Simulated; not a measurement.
# Sb2Mg2Cu2, PBE0: a self-consistent calculation at fixed positions

Program: an electronic-structure code (development build), plane waves with its own PAW datasets. The cell is strained, with displaced atoms. It was generated, and needn't be a real material.

## Input

Lengths are in Å, energies in eV and positions fractional. Keys for the starting density, mixing and convergence are left out.

```yaml
crystal:
  lattice:
    - [-6.194474, 3.014126, 3.087962]
    - [3.058925, -0.025906, 3.037243]
    - [3.061403, 2.970841, -0.028384]
  atoms:
    - { symbol: Sb, position: [0.979301, 0.915208, 0.075106] }
    - { symbol: Sb, position: [0.488202, 0.483265, 0.515205] }
    - { symbol: Mg, position: [0.234667, 0.734067, 0.791461] }
    - { symbol: Mg, position: [0.710932, 0.248964, 0.263961] }
    - { symbol: Cu, position: [0.108622, 0.348421, 0.321888] }
    - { symbol: Cu, position: [0.637915, 0.861615, 0.839808] }
kpoints:
  mp_grid: { grid: [2, 3, 3], shift: [0, 0, 0] }
magnetization:
  spin_polarized: false
scf:
  occupations: { method: fermi_dirac, width: 0.0486 }
hamiltonian:
  pseudopotentials: { kind: paw }
  xc: pbe0
basis:
  ecutwfc: 420
```

## Result

The hybrid ran on the mesh above. Its free energy and density were then corrected to a 3×5×5 mesh, by adding the change that a PBE run showed between the two meshes.

- Free energy: -30073.7156 eV per cell, -5012.2859 eV per atom (its zero depends on the PAW datasets)
- Valence electrons: 88
- k-points at the start of the run: 10
- Spin: not polarised

Electrons near each atom are the smooth valence density's integral over a sphere (radii in Å: Sb 1.40, Mg 1.40, Cu 1.40). The spheres may overlap, only waves up to 11 Å⁻¹ are summed, and the values aren't ionic charges.

| Atom | Electrons |
|---|---|
| Sb 1 | 13.42 |
| Sb 2 | 13.35 |
| Mg 3 | 8.99 |
| Mg 4 | 9.09 |
| Cu 5 | 18.87 |
| Cu 6 | 18.93 |

Long-wave Fourier components of the smooth valence density, as the integral over the cell of the density times exp(-iG·r), in electrons:

| h k l | d, Å | Re | Im |
|---|---|---|---|
| 1 0 0 | 7.065 | 0.93 | 2.89 |
| 0 1 0 | 3.678 | -1.07 | 3.35 |
| 1 -1 -1 | 3.673 | 0.44 | 0.37 |
| 0 0 1 | 3.619 | 1.77 | -4.79 |
| 2 0 0 | 3.532 | 6.34 | -31.7 |
| 1 0 -1 | 3.519 | 12.3 | 32.3 |
| 1 -1 0 | 3.516 | 8.08 | 24.9 |
| 0 1 1 | 3.476 | -7.07 | 31.0 |
| 2 -1 -1 | 3.078 | 3.28 | 20.5 |
| 1 1 0 | 3.057 | 0.94 | 6.38 |
| 1 0 1 | 2.988 | 3.45 | -11.4 |
| 2 0 -1 | 2.826 | -3.01 | 7.16 |
| 2 -1 0 | 2.796 | -0.29 | 1.24 |
| 1 1 1 | 2.758 | -3.52 | 2.86 |

This state isn't known to be the ground state.
